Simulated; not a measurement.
# C4O4, Hartree-Fock: a self-consistent calculation at fixed positions

Program: an electronic-structure code (development build), plane waves with its own PAW datasets. The cell matches entry 1010305 of the Crystallography Open Database, at 1.000 times its volume per atom.

## Input

Lengths are in Å, energies in eV and positions fractional. Keys for the starting density, mixing and convergence are left out.

```yaml
crystal:
  lattice:
    - [5.63, 0.0, 0.0]
    - [0.0, 5.63, 0.0]
    - [0.0, 0.0, 5.63]
  atoms:
    - { symbol: C, position: [0.958, 0.958, 0.958] }
    - { symbol: C, position: [0.542, 0.042, 0.458] }
    - { symbol: C, position: [0.458, 0.542, 0.042] }
    - { symbol: C, position: [0.042, 0.458, 0.542] }
    - { symbol: O, position: [0.067, 0.067, 0.067] }
    - { symbol: O, position: [0.433, 0.933, 0.567] }
    - { symbol: O, position: [0.567, 0.433, 0.933] }
    - { symbol: O, position: [0.933, 0.567, 0.433] }
kpoints:
  mp_grid: { grid: [2, 2, 2], shift: [0, 0, 0] }
magnetization:
  spin_polarized: false
scf:
  occupations: { method: fermi_dirac }
hamiltonian:
  pseudopotentials: { kind: paw }
  xc: hf
basis:
  ecutwfc: 420
```

## Result

The hybrid ran on the mesh above. Its free energy and density were then corrected to a 3×3×3 mesh, by adding the change that a PBE run showed between the two meshes.

- Free energy: -3216.4272 eV per cell, -402.0534 eV per atom (its zero depends on the PAW datasets)
- Valence electrons: 40
- k-points at the start of the run: 4
- Spin: not polarised

Electrons near each atom are the smooth valence density's integral over a sphere (radii in Å: C 1.06, O 0.95). The spheres may overlap, only waves up to 11 Å⁻¹ are summed, and the values aren't ionic charges.

| Atom | Electrons |
|---|---|
| C 1 | 5.10 |
| C 2 | 5.10 |
| C 3 | 5.10 |
| C 4 | 5.10 |
| O 5 | 6.21 |
| O 6 | 6.21 |
| O 7 | 6.21 |
| O 8 | 6.21 |

Long-wave Fourier components of the smooth valence density, as its integral over the cell times exp(-iG·r), in electrons:

| h k l | d, Å | Re | Im |
|---|---|---|---|
| 0 1 1 | 3.981 | 0.00 | -4.60 |
| 0 1 -1 | 3.981 | 0.00 | -4.60 |
| 1 0 1 | 3.981 | 0.00 | -4.60 |
| 1 0 -1 | 3.981 | 0.00 | 4.60 |
| 1 1 0 | 3.981 | 0.00 | -4.60 |
| 1 -1 0 | 3.981 | 0.00 | -4.60 |
| 1 1 1 | 3.251 | 22.2 | 0.85 |
| 1 1 -1 | 3.251 | 22.2 | -0.85 |
| 1 -1 1 | 3.251 | 22.2 | -0.85 |
| 1 -1 -1 | 3.251 | 22.2 | 0.85 |
| 0 0 2 | 2.815 | 17.8 | 0.00 |
| 0 2 0 | 2.815 | 17.8 | 0.00 |
| 2 0 0 | 2.815 | 17.8 | 0.00 |
| 0 1 2 | 2.518 | 0.00 | -6.94 |

This state isn't known to be the ground state.
